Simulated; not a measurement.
# Pt2Ba2, PBE with spin-orbit coupling: a self-consistent calculation at fixed positions

Program: an electronic-structure code (development build), plane waves with its own PAW datasets. The cell matches entry 4113101 of the Crystallography Open Database, at 0.995 times its volume per atom.

## Input

Lengths are in Å, energies in eV and positions fractional. Keys for the starting density, mixing and convergence are left out.

```yaml
crystal:
  lattice:
    - [2.52396, 4.371626, 0.0]
    - [-2.52396, 4.371626, 0.0]
    - [0.0, 0.0, 5.410268]
  atoms:
    - { symbol: Pt, position: [0.0, 0.0, 0.0] }
    - { symbol: Pt, position: [0.0, 0.0, 0.5] }
    - { symbol: Ba, position: [0.3333, 0.3334, 0.25] }
    - { symbol: Ba, position: [0.6666, 0.6667, 0.75] }
kpoints:
  mp_grid: { grid: [4, 4, 4], shift: [0.0, 0.0, 0.0] }
magnetization:
  noncollinear: true
  spin_orbit: true
scf:
  occupations: { method: gaussian, width: 0.0757 }
hamiltonian:
  pseudopotentials: { kind: paw_fr }
  xc: pbe
basis:
  ecutwfc: 420
```

## Result

- Free energy: -37026.8194 eV per cell, -9256.7049 eV per atom (its zero depends on the PAW datasets)
- Energy extrapolated to zero smearing: -37026.8162 eV per cell
- Valence electrons: 56
- k-points at the start of the run: 21
- Spin: spinor wavefunctions, with every site's spin moment under 0.01 μB

Electrons near each atom are the smooth valence density's integral over a sphere (radii in Å: Pt 1.40, Ba 1.40). The spheres may overlap, only waves up to 11 Å⁻¹ are summed, and the values aren't ionic charges.

| Atom | Electrons |
|---|---|
| Pt 1 | 16.99 |
| Pt 2 | 16.99 |
| Ba 3 | 7.43 |
| Ba 4 | 7.43 |

Long-wave Fourier components of the smooth valence density, as its integral over the cell times exp(-iG·r), in electrons:

| h k l | d, Å | Re | Im |
|---|---|---|---|
| 0 1 0 | 4.372 | 22.6 | 0.00 |
| 1 0 0 | 4.372 | 22.6 | 0.00 |
| 1 1 0 | 4.372 | 22.6 | 0.00 |
| 0 1 1 | 3.400 | -7.34 | 0.00 |
| 0 1 -1 | 3.400 | 7.34 | 0.00 |
| 1 0 1 | 3.400 | -7.34 | 0.00 |
| 1 0 -1 | 3.400 | 7.34 | 0.00 |
| 1 1 1 | 3.400 | 7.35 | 0.00 |
| 1 1 -1 | 3.400 | -7.35 | 0.00 |
| 0 0 2 | 2.705 | 13.8 | 0.00 |
| 1 -1 0 | 2.524 | 22.5 | 0.00 |
| 1 2 0 | 2.524 | 22.5 | 0.00 |
| 2 1 0 | 2.524 | 22.5 | 0.00 |
| 0 1 2 | 2.300 | 17.7 | 0.00 |

This state isn't known to be the ground state.
